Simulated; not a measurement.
# Fe2Ge2Ce, r2SCAN: a self-consistent calculation at fixed positions

Program: an electronic-structure code (development build), plane waves with its own PAW datasets. The cell is a known structure type with other elements put in, then strained and with its atoms displaced. It was generated, and needn't be a real material.

## Input

Lengths are in Å, energies in eV and positions fractional. Keys for the starting density, mixing and convergence are left out.

```yaml
crystal:
  lattice:
    - [0.115053, 4.188153, -0.008789]
    - [3.943074, 0.115053, -0.198396]
    - [2.291867, 2.163246, -5.090574]
  atoms:
    - { symbol: Fe, position: [0.744917, 0.262981, 0.49098] }
    - { symbol: Fe, position: [0.246563, 0.756715, 0.499217] }
    - { symbol: Ge, position: [0.39051, 0.378173, 0.243182] }
    - { symbol: Ge, position: [0.627527, 0.626224, 0.740579] }
    - { symbol: Ce, position: [0.990556, 0.005055, 0.00556] }
kpoints:
  mp_grid: { grid: [5, 5, 4], shift: [0.0, 0.5, 0.5] }
magnetization:
  spin_polarized: false
scf:
  occupations: { method: fermi_dirac, width: 0.0481 }
  lower_state_search: standard
hamiltonian:
  pseudopotentials: { kind: paw }
  xc: r2scan
basis:
  ecutwfc: 500
```

## Result

- Free energy: -24167.9392 eV per cell, -4833.5878 eV per atom (its zero depends on the PAW datasets)
- Energy extrapolated to zero smearing: -24167.9140 eV per cell
- Valence electrons: 72
- k-points at the start of the run: 50
- Spin: not polarised

Electrons near each atom are the smooth valence density's integral over a sphere (radii in Å: Fe 1.40, Ge 1.40, Ce 1.40). The spheres may overlap, only waves up to 11 Å⁻¹ are summed, and the values aren't ionic charges.

| Atom | Electrons |
|---|---|
| Fe 1 | 15.98 |
| Fe 2 | 15.98 |
| Ge 3 | 13.51 |
| Ge 4 | 13.49 |
| Ce 5 | 9.34 |

Long-wave Fourier components of the smooth valence density, as the integral over the cell of the density times exp(-iG·r), in electrons:

| h k l | d, Å | Re | Im |
|---|---|---|---|
| 0 0 1 | 4.968 | -20.2 | -1.17 |
| 1 0 1 | 3.855 | -7.48 | 0.30 |
| 1 0 0 | 3.855 | -9.82 | 1.31 |
| 0 1 1 | 3.784 | -9.03 | -0.99 |
| 0 1 0 | 3.527 | -9.71 | 0.05 |
| 1 1 1 | 2.945 | 0.75 | -0.31 |
| 1 -1 0 | 2.784 | 0.53 | -2.40 |
| 0 1 2 | 2.669 | 17.3 | 0.78 |
| 1 1 2 | 2.624 | 23.4 | 0.38 |
| 1 0 2 | 2.596 | 15.4 | 0.46 |
| 1 0 -1 | 2.596 | 15.0 | -0.98 |
| 1 -1 -1 | 2.508 | 23.8 | 1.53 |
| 0 0 2 | 2.484 | 5.84 | -0.74 |
| 1 1 0 | 2.452 | 23.7 | -0.69 |

This state isn't known to be the ground state. Spin polarisation was switched off, and a magnetic state may lie much lower.
